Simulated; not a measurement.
# As2Co2, PBE: a self-consistent calculation at fixed positions

Program: an electronic-structure code (development build), plane waves with its own PAW datasets. The cell is a known structure type with other elements put in, at an estimated volume. It was generated, and needn't be a real material.

## Input

Lengths are in Å, energies in eV and positions fractional. Keys for the starting density, mixing and convergence are left out.

```yaml
crystal:
  lattice:
    - [4.0166, 0.0, 0.0]
    - [0.0, 4.0166, 0.0]
    - [0.0, 0.0, 3.867606]
  atoms:
    - { symbol: As, position: [0.5, 0.5, 0.0] }
    - { symbol: Co, position: [0.0, 0.5, 0.5] }
    - { symbol: Co, position: [0.5, 0.0, 0.5] }
    - { symbol: As, position: [0.0, 0.0, 0.0] }
kpoints:
  mp_grid: { grid: [5, 5, 5], shift: [0.0, 0.0, 0.5] }
magnetization:
  spin_polarized: false
scf:
  occupations: { method: fermi_dirac, width: 0.0129 }
  lower_state_search: "off"
hamiltonian:
  pseudopotentials: { kind: paw }
  xc: pbe
basis:
  ecutwfc: 420
```

## Result

- Free energy: -19962.7287 eV per cell, -4990.6822 eV per atom (its zero depends on the PAW datasets)
- Energy extrapolated to zero smearing: -19962.7271 eV per cell
- Valence electrons: 64
- k-points at the start of the run: 18
- Spin: not polarised

Electrons near each atom are the smooth valence density's integral over a sphere (radii in Å: As 1.40, Co 1.39). The spheres may overlap, only waves up to 11 Å⁻¹ are summed, and the values aren't ionic charges.

| Atom | Electrons |
|---|---|
| As 1 | 13.92 |
| Co 2 | 16.31 |
| Co 3 | 16.31 |
| As 4 | 13.92 |

Long-wave Fourier components of the smooth valence density, as the integral over the cell of the density times exp(-iG·r), in electrons:

| h k l | d, Å | Re | Im |
|---|---|---|---|
| 0 0 1 | 3.868 | -5.09 | 0.00 |
| 1 1 0 | 2.840 | -5.17 | 0.00 |
| 1 -1 0 | 2.840 | -5.17 | 0.00 |
| 1 1 1 | 2.289 | 37.5 | 0.00 |
| 1 1 -1 | 2.289 | 37.5 | 0.00 |
| 1 -1 1 | 2.289 | 37.5 | 0.00 |
| 1 -1 -1 | 2.289 | 37.5 | 0.00 |
| 0 2 0 | 2.008 | 33.6 | 0.00 |
| 2 0 0 | 2.008 | 33.6 | 0.00 |
| 0 0 2 | 1.934 | 32.3 | 0.00 |
| 0 2 1 | 1.782 | -4.66 | 0.00 |
| 0 2 -1 | 1.782 | -4.66 | 0.00 |
| 2 0 1 | 1.782 | -4.66 | 0.00 |
| 2 0 -1 | 1.782 | -4.66 | 0.00 |

This state isn't known to be the ground state. Spin polarisation was switched off, and a magnetic state may lie much lower.
